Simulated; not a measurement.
# S, PBE: a self-consistent calculation at fixed positions

Program: an electronic-structure code (development build), plane waves with its own PAW datasets. The system is an isolated atom, molecule or cluster in a periodic box.

## Input

Lengths are in Å, energies in eV and positions fractional. Keys for the starting density, mixing and convergence are left out.

```yaml
crystal:
  lattice:
    - [8.978917, 0.0, 0.0]
    - [0.0, 6.449735, 0.0]
    - [0.0, 0.0, 9.334779]
  atoms:
    - { symbol: S, position: [0.612091, 0.950441, 0.664509] }
kpoints:
  mp_grid: { grid: [1, 1, 1], shift: [0.0, 0.0, 0.0] }
magnetization:
  spin_polarized: false
scf:
  occupations: { method: fermi_dirac }
  lower_state_search: "off"
hamiltonian:
  pseudopotentials: { kind: paw }
  xc: pbe
basis:
  ecutwfc: 420
```

## Result

- Free energy: -898.3334 eV per cell, -898.3334 eV per atom (its zero depends on the PAW datasets)
- Energy extrapolated to zero smearing: -898.1425 eV per cell
- Valence electrons: 6
- k-points at the start of the run: 1
- Spin: not polarised

Electrons near each atom are the smooth valence density's integral over a sphere (radii in Å: S 1.32). The spheres may overlap, only waves up to 11 Å⁻¹ are summed, and the values aren't ionic charges.

| Atom | Electrons |
|---|---|
| S 1 | 4.70 |

Long-wave Fourier components of the smooth valence density, as its integral over the cell times exp(-iG·r), in electrons:

| h k l | d, Å | Re | Im |
|---|---|---|---|
| 0 0 1 | 9.335 | -2.79 | 4.68 |
| 1 0 0 | 8.979 | -4.12 | 3.50 |
| 1 0 1 | 6.471 | -0.82 | -4.85 |
| 1 0 -1 | 6.471 | 4.66 | 1.59 |
| 0 1 0 | 6.450 | 4.69 | 1.51 |
| 0 1 1 | 5.306 | -3.37 | 2.97 |
| 0 1 -1 | 5.306 | -1.01 | -4.38 |
| 1 1 0 | 5.238 | -4.12 | 1.71 |
| 1 -1 0 | 5.238 | -2.35 | 3.79 |
| 0 0 2 | 4.667 | -1.96 | -3.62 |
| 1 1 1 | 4.568 | 0.58 | -4.02 |
| 1 1 -1 | 4.568 | 3.26 | 2.43 |
| 1 -1 1 | 4.568 | -1.87 | -3.61 |
| 1 -1 -1 | 4.568 | 4.07 | 0.07 |

This state isn't known to be the ground state.
